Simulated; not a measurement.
# Cu2As2O7, r2SCAN +U: a self-consistent calculation at fixed positions

Program: an electronic-structure code (development build), plane waves with its own PAW datasets. The cell is a slab in vacuum. It was generated, and needn't be a real material.

## Input

Lengths are in Å, energies in eV and positions fractional. Keys for the starting density, mixing and convergence are left out.

```yaml
crystal:
  lattice:
    - [4.798021, 0.0, 0.0]
    - [1.36173, 5.185571, 0.0]
    - [0.0, 0.0, 21.53733184]
  atoms:
    - { symbol: Cu, position: [0.650503, 0.21659, 0.48127369], spin: 1.0 }
    - { symbol: Cu, position: [0.521424, 0.667111, 0.39466356], spin: 1.0 }
    - { symbol: As, position: [0.403976, 0.0255, 0.60533644] }
    - { symbol: As, position: [0.076329, 0.709715, 0.5072806] }
    - { symbol: O, position: [0.21996, 0.867156, 0.5572643] }
    - { symbol: O, position: [0.803246, 0.368119, 0.4123426] }
    - { symbol: O, position: [0.350898, 0.546603, 0.46145613] }
    - { symbol: O, position: [0.5574, 0.245336, 0.5711768] }
    - { symbol: O, position: [0.809396, 0.870359, 0.46362134] }
    - { symbol: O, position: [0.918308, 0.485097, 0.54110569] }
    - { symbol: O, position: [0.353138, 0.024163, 0.41284602] }
kpoints:
  mp_grid: { grid: [4, 4, 1], shift: [0.0, 0.0, 0.0] }
magnetization:
  spin_polarized: true
scf:
  occupations: { method: fermi_dirac }
hamiltonian:
  pseudopotentials: { kind: paw }
  xc: r2scan
  hubbard:
    projectors: all-electron-ortho-atomic
    sites: [{ species: Cu, l: d, u_eff: 4.95 }]
efield:
  axis: 3
  dipole_correction: true
  amplitude: -0.02
basis:
  ecutwfc: 500
```

## Result

- Free energy: -26955.5014 eV per cell, -2450.5001 eV per atom (its zero depends on the PAW datasets)
- Energy extrapolated to zero smearing: -26955.4953 eV per cell
- Valence electrons: 110
- k-points at the start of the run: 10
- Spin: collinear
- Total spin moment of the cell: about 4.0 μB

Electrons near each atom are the smooth valence density's integral over a sphere (radii in Å: Cu 1.40, As 1.40, O 0.95). The spheres may overlap, only waves up to 11 Å⁻¹ are summed, and the values aren't ionic charges. The spin moments are the program's own, from other spheres that don't overlap.

| Atom | Electrons | Spin moment, μB |
|---|---|---|
| Cu 1 | 18.96 | 0.74 |
| Cu 2 | 18.99 | 0.62 |
| As 3 | 14.89 | 0.00 |
| As 4 | 16.98 | 0.00 |
| O 5 | 6.00 | 0.00 |
| O 6 | 5.44 | 0.92 |
| O 7 | 5.85 | 0.16 |
| O 8 | 5.69 | 0.03 |
| O 9 | 5.86 | 0.09 |
| O 10 | 5.66 | 0.07 |
| O 11 | 5.35 | 0.94 |

Long-wave Fourier components of the smooth valence density, as its integral over the cell times exp(-iG·r), in electrons:

| h k l | d, Å | Re | Im |
|---|---|---|---|
| 0 0 1 | 21.537 | -98.7 | -6.87 |
| 0 0 2 | 10.769 | 69.5 | 11.5 |
| 0 0 3 | 7.179 | -33.6 | -12.5 |
| 0 0 4 | 5.384 | 3.80 | 9.86 |
| 0 1 0 | 5.186 | 2.82 | 6.86 |
| 0 1 1 | 5.042 | 5.82 | 6.39 |
| 0 1 -1 | 5.042 | -9.13 | -16.7 |
| 0 1 2 | 4.672 | -12.2 | -16.7 |
| 0 1 -2 | 4.672 | 9.75 | 18.4 |
| 1 0 0 | 4.641 | -27.3 | 3.94 |
| 1 0 1 | 4.537 | 29.2 | 1.20 |
| 1 0 -1 | 4.537 | 13.0 | -10.8 |
| 0 0 5 | 4.308 | 11.4 | -5.17 |
| 1 0 2 | 4.262 | -18.7 | -3.44 |

This state isn't known to be the ground state.
